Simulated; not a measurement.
# Br2Yb2O2, PBE: a self-consistent calculation at fixed positions

Program: an electronic-structure code (development build), plane waves with its own PAW datasets. The cell is strained, with displaced atoms. It was generated, and needn't be a real material.

## Input

Lengths are in Å, energies in eV and positions fractional. Keys for the starting density, mixing and convergence are left out.

```yaml
crystal:
  lattice:
    - [3.665698, -0.027389, 0.048833]
    - [-0.027389, 3.690957, -0.146692]
    - [0.10721, -0.32205, 8.757337]
  atoms:
    - { symbol: Br, position: [0.96434, 0.468397, 0.682947] }
    - { symbol: Br, position: [0.501562, 0.000168, 0.331883] }
    - { symbol: Yb, position: [0.997056, 0.504597, 0.133943] }
    - { symbol: Yb, position: [0.496858, 0.996777, 0.86805] }
    - { symbol: O, position: [0.986795, 0.998664, 0.988314] }
    - { symbol: O, position: [0.484107, 0.471264, 0.996244] }
kpoints:
  mp_grid: { grid: [5, 5, 2], shift: [0.0, 0.0, 0.0] }
magnetization:
  spin_polarized: false
scf:
  occupations: { method: fermi_dirac }
  lower_state_search: "off"
hamiltonian:
  pseudopotentials: { kind: paw }
  xc: pbe
basis:
  ecutwfc: 420
```

## Result

- Free energy: -34300.1214 eV per cell, -5716.6869 eV per atom (its zero depends on the PAW datasets)
- Energy extrapolated to zero smearing: -34299.8925 eV per cell
- Valence electrons: 74
- k-points at the start of the run: 26
- Spin: not polarised

Electrons near each atom are the smooth valence density's integral over a sphere (radii in Å: Br 1.40, Yb 1.40, O 0.95). The spheres may overlap, only waves up to 11 Å⁻¹ are summed, and the values aren't ionic charges.

| Atom | Electrons |
|---|---|
| Br 1 | 6.12 |
| Br 2 | 6.10 |
| Yb 3 | 22.17 |
| Yb 4 | 22.40 |
| O 5 | 5.78 |
| O 6 | 5.79 |

Long-wave Fourier components of the smooth valence density, as the integral over the cell of the density times exp(-iG·r), in electrons:

| h k l | d, Å | Re | Im |
|---|---|---|---|
| 0 0 1 | 8.736 | 36.3 | 0.66 |
| 0 0 2 | 4.368 | 1.33 | 1.61 |
| 0 1 0 | 3.683 | 0.15 | -0.73 |
| 1 0 0 | 3.665 | -0.08 | 0.83 |
| 0 1 -1 | 3.490 | -0.90 | -19.9 |
| 1 0 1 | 3.409 | -0.06 | -19.9 |
| 1 0 -1 | 3.350 | 0.37 | 18.9 |
| 0 1 1 | 3.305 | 0.68 | 19.8 |
| 0 1 -2 | 2.928 | 1.03 | -37.4 |
| 0 0 3 | 2.912 | -11.9 | 1.04 |
| 1 0 2 | 2.842 | 0.23 | -35.7 |
| 1 0 -2 | 2.774 | -1.68 | 34.0 |
| 0 1 2 | 2.716 | 0.53 | 34.2 |
| 1 -1 0 | 2.615 | -25.9 | -0.76 |

This state isn't known to be the ground state.
